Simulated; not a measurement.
# Ti4Ir4, r2SCAN: a self-consistent calculation at fixed positions

Program: an electronic-structure code (development build), plane waves with its own PAW datasets. The cell is strained, with displaced atoms. It was generated, and needn't be a real material.

## Input

Lengths are in Å, energies in eV and positions fractional. Keys for the starting density, mixing and convergence are left out.

```yaml
crystal:
  lattice:
    - [4.150729, 0.031406, 0.043797]
    - [0.068153, 4.051425, 3.497094]
    - [0.005342, -4.053101, 3.499092]
  atoms:
    - { symbol: Ti, position: [0.018114, 0.487991, 0.978152] }
    - { symbol: Ti, position: [0.988271, 0.957502, 0.529052] }
    - { symbol: Ti, position: [0.461675, 0.248897, 0.195949] }
    - { symbol: Ti, position: [0.525708, 0.727774, 0.730291] }
    - { symbol: Ir, position: [0.010934, 0.995649, 0.983231] }
    - { symbol: Ir, position: [0.012608, 0.476836, 0.510239] }
    - { symbol: Ir, position: [0.482625, 0.750626, 0.278154] }
    - { symbol: Ir, position: [0.502778, 0.255807, 0.77417] }
kpoints:
  mp_grid: { grid: [4, 4, 4], shift: [0.0, 0.0, 0.5] }
magnetization:
  spin_polarized: false
scf:
  occupations: { method: fermi_dirac }
  lower_state_search: "off"
hamiltonian:
  pseudopotentials: { kind: paw }
  xc: r2scan
basis:
  ecutwfc: 500
```

## Result

- Free energy: -57818.2069 eV per cell, -7227.2759 eV per atom (its zero depends on the PAW datasets)
- Energy extrapolated to zero smearing: -57818.1014 eV per cell
- Valence electrons: 116
- k-points at the start of the run: 32
- Spin: not polarised

Electrons near each atom are the smooth valence density's integral over a sphere (radii in Å: Ti 1.40, Ir 1.40). The spheres may overlap, only waves up to 11 Å⁻¹ are summed, and the values aren't ionic charges.

| Atom | Electrons |
|---|---|
| Ti 1 | 11.36 |
| Ti 2 | 11.32 |
| Ti 3 | 11.44 |
| Ti 4 | 11.38 |
| Ir 5 | 16.27 |
| Ir 6 | 16.23 |
| Ir 7 | 16.18 |
| Ir 8 | 16.39 |

Long-wave Fourier components of the smooth valence density, as the integral over the cell of the density times exp(-iG·r), in electrons:

| h k l | d, Å | Re | Im |
|---|---|---|---|
| 0 0 1 | 5.297 | 1.78 | 6.16 |
| 0 1 0 | 5.293 | -1.99 | 0.15 |
| 1 0 0 | 4.150 | 0.30 | -4.14 |
| 0 1 -1 | 4.052 | 0.38 | -8.12 |
| 0 1 1 | 3.498 | 13.4 | -9.19 |
| 1 1 0 | 3.308 | -0.80 | 1.57 |
| 1 0 1 | 3.276 | -5.55 | 1.87 |
| 1 0 -1 | 3.257 | 2.87 | -5.61 |
| 1 -1 0 | 3.225 | 3.32 | 1.12 |
| 1 1 -1 | 2.921 | 10.9 | 2.93 |
| 1 -1 1 | 2.877 | 11.4 | -4.19 |
| 1 1 1 | 2.703 | -0.84 | 5.81 |
| 0 0 2 | 2.649 | 1.66 | 0.11 |
| 1 -1 -1 | 2.647 | -0.06 | -8.39 |

This state isn't known to be the ground state.
